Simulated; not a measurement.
# F6SiK2, PBE: a self-consistent calculation at fixed positions

Program: an electronic-structure code (development build), plane waves with its own PAW datasets. The cell is strained, with displaced atoms. It was generated, and needn't be a real material.

## Input

Lengths are in Å, energies in eV and positions fractional. Keys for the starting density, mixing and convergence are left out.

```yaml
crystal:
  lattice:
    - [0.072889, 4.09284, 4.120974]
    - [4.195197, 0.035181, 4.158682]
    - [4.165754, 4.101106, 0.064623]
  atoms:
    - { symbol: F, position: [0.797647, 0.210812, 0.198616] }
    - { symbol: F, position: [0.217113, 0.791281, 0.206738] }
    - { symbol: F, position: [0.199012, 0.805739, 0.792976] }
    - { symbol: F, position: [0.788292, 0.221331, 0.794915] }
    - { symbol: F, position: [0.208593, 0.209473, 0.794426] }
    - { symbol: F, position: [0.772561, 0.806901, 0.222473] }
    - { symbol: Si, position: [0.007184, 0.992603, 0.997391] }
    - { symbol: K, position: [0.257029, 0.252584, 0.23969] }
    - { symbol: K, position: [0.75217, 0.741577, 0.758533] }
kpoints:
  mp_grid: { grid: [4, 4, 4], shift: [0.5, 0.5, 0.0] }
magnetization:
  spin_polarized: false
scf:
  occupations: { method: fermi_dirac }
  lower_state_search: "off"
hamiltonian:
  pseudopotentials: { kind: paw }
  xc: pbe
basis:
  ecutwfc: 420
```

## Result

- Free energy: -8573.0557 eV per cell, -952.5617 eV per atom (its zero depends on the PAW datasets)
- Energy extrapolated to zero smearing: -8573.0557 eV per cell
- Valence electrons: 64
- k-points at the start of the run: 32
- Spin: not polarised

Electrons near each atom are the smooth valence density's integral over a sphere (radii in Å: F 0.96, Si 1.40, K 1.40). The spheres may overlap, only waves up to 11 Å⁻¹ are summed, and the values aren't ionic charges.

| Atom | Electrons |
|---|---|
| F 1 | 6.79 |
| F 2 | 6.78 |
| F 3 | 6.83 |
| F 4 | 6.79 |
| F 5 | 6.79 |
| F 6 | 6.78 |
| Si 7 | 7.73 |
| K 8 | 7.81 |
| K 9 | 7.81 |

Long-wave Fourier components of the smooth valence density, as its integral over the cell times exp(-iG·r), in electrons:

| h k l | d, Å | Re | Im |
|---|---|---|---|
| 1 1 1 | 4.812 | 12.7 | -0.46 |
| 0 1 0 | 4.757 | 12.0 | -0.51 |
| 0 0 1 | 4.713 | 12.9 | -0.06 |
| 1 0 0 | 4.700 | 11.1 | 0.12 |
| 0 1 1 | 4.143 | 3.53 | -1.80 |
| 1 1 0 | 4.106 | 3.04 | -1.18 |
| 1 0 1 | 4.079 | 3.02 | 1.02 |
| 1 2 1 | 2.953 | 3.48 | 0.57 |
| 1 1 2 | 2.922 | 3.18 | -0.52 |
| 2 1 1 | 2.903 | 2.37 | 0.21 |
| 1 -1 0 | 2.892 | 2.61 | -0.12 |
| 0 1 -1 | 2.885 | 2.47 | -0.39 |
| 1 0 -1 | 2.881 | 2.63 | -1.47 |
| 1 2 2 | 2.519 | -0.18 | -0.50 |

This state isn't known to be the ground state.
